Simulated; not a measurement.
# Ir5Th, a composed functional: a self-consistent calculation at fixed positions

Program: an electronic-structure code (development build), plane waves with its own PAW datasets. The cell matches entry 1522075 of the Crystallography Open Database, at 1.046 times its volume per atom.

## Input

Lengths are in Å, energies in eV and positions fractional. Keys for the starting density, mixing and convergence are left out.

```yaml
crystal:
  lattice:
    - [5.413024, 0.0, 0.0]
    - [-2.706512, 4.687818, 0.0]
    - [0.0, 0.0, 4.332855]
  atoms:
    - { symbol: Ir, position: [0.5, 0.0, 0.5] }
    - { symbol: Ir, position: [0.5, 0.5, 0.5] }
    - { symbol: Ir, position: [0.0, 0.5, 0.5] }
    - { symbol: Ir, position: [0.3333, 0.6667, 0.0] }
    - { symbol: Ir, position: [0.6666, 0.3333, 0.0] }
    - { symbol: Th, position: [0.0, 0.0, 0.0] }
kpoints:
  mp_grid: { grid: [2, 2, 3], shift: [0, 0, 0] }
magnetization:
  spin_polarized: false
scf:
  occupations: { method: fermi_dirac }
hamiltonian:
  pseudopotentials: { kind: paw }
  xc: { preset: r2scan0, exx: 0.054 }
basis:
  ecutwfc: 500
```

## Result

The hybrid ran on the mesh above. Its free energy and density were then corrected to a 4×4×4 mesh, by adding the change that an r2SCAN run showed between the two meshes.

- Free energy: -72985.8496 eV per cell, -12164.3083 eV per atom (its zero depends on the PAW datasets)
- Valence electrons: 97
- k-points at the start of the run: 6
- Spin: not polarised

Electrons near each atom are the smooth valence density's integral over a sphere (radii in Å: Ir 1.40, Th 1.40). The spheres may overlap, only waves up to 11 Å⁻¹ are summed, and the values aren't ionic charges.

| Atom | Electrons |
|---|---|
| Ir 1 | 16.11 |
| Ir 2 | 16.11 |
| Ir 3 | 16.11 |
| Ir 4 | 16.15 |
| Ir 5 | 16.15 |
| Th 6 | 8.44 |

Long-wave Fourier components of the smooth valence density, as its integral over the cell times exp(-iG·r), in electrons:

| h k l | d, Å | Re | Im |
|---|---|---|---|
| 0 1 0 | 4.688 | -19.8 | 0.00 |
| 1 0 0 | 4.688 | -19.8 | 0.00 |
| 1 -1 0 | 4.688 | -19.8 | 0.00 |
| 0 0 1 | 4.333 | -6.21 | 0.00 |
| 0 1 1 | 3.182 | 4.18 | 0.00 |
| 0 1 -1 | 3.182 | 4.18 | 0.00 |
| 1 0 1 | 3.182 | 4.17 | 0.00 |
| 1 0 -1 | 3.182 | 4.17 | 0.00 |
| 1 -1 1 | 3.182 | 4.17 | 0.00 |
| 1 -1 -1 | 3.182 | 4.17 | 0.00 |
| 1 1 0 | 2.707 | 11.6 | 0.01 |
| 1 -2 0 | 2.707 | 11.6 | 0.01 |
| 2 -1 0 | 2.707 | 11.6 | 0.01 |
| 0 2 0 | 2.344 | 16.5 | 0.00 |

This state isn't known to be the ground state.
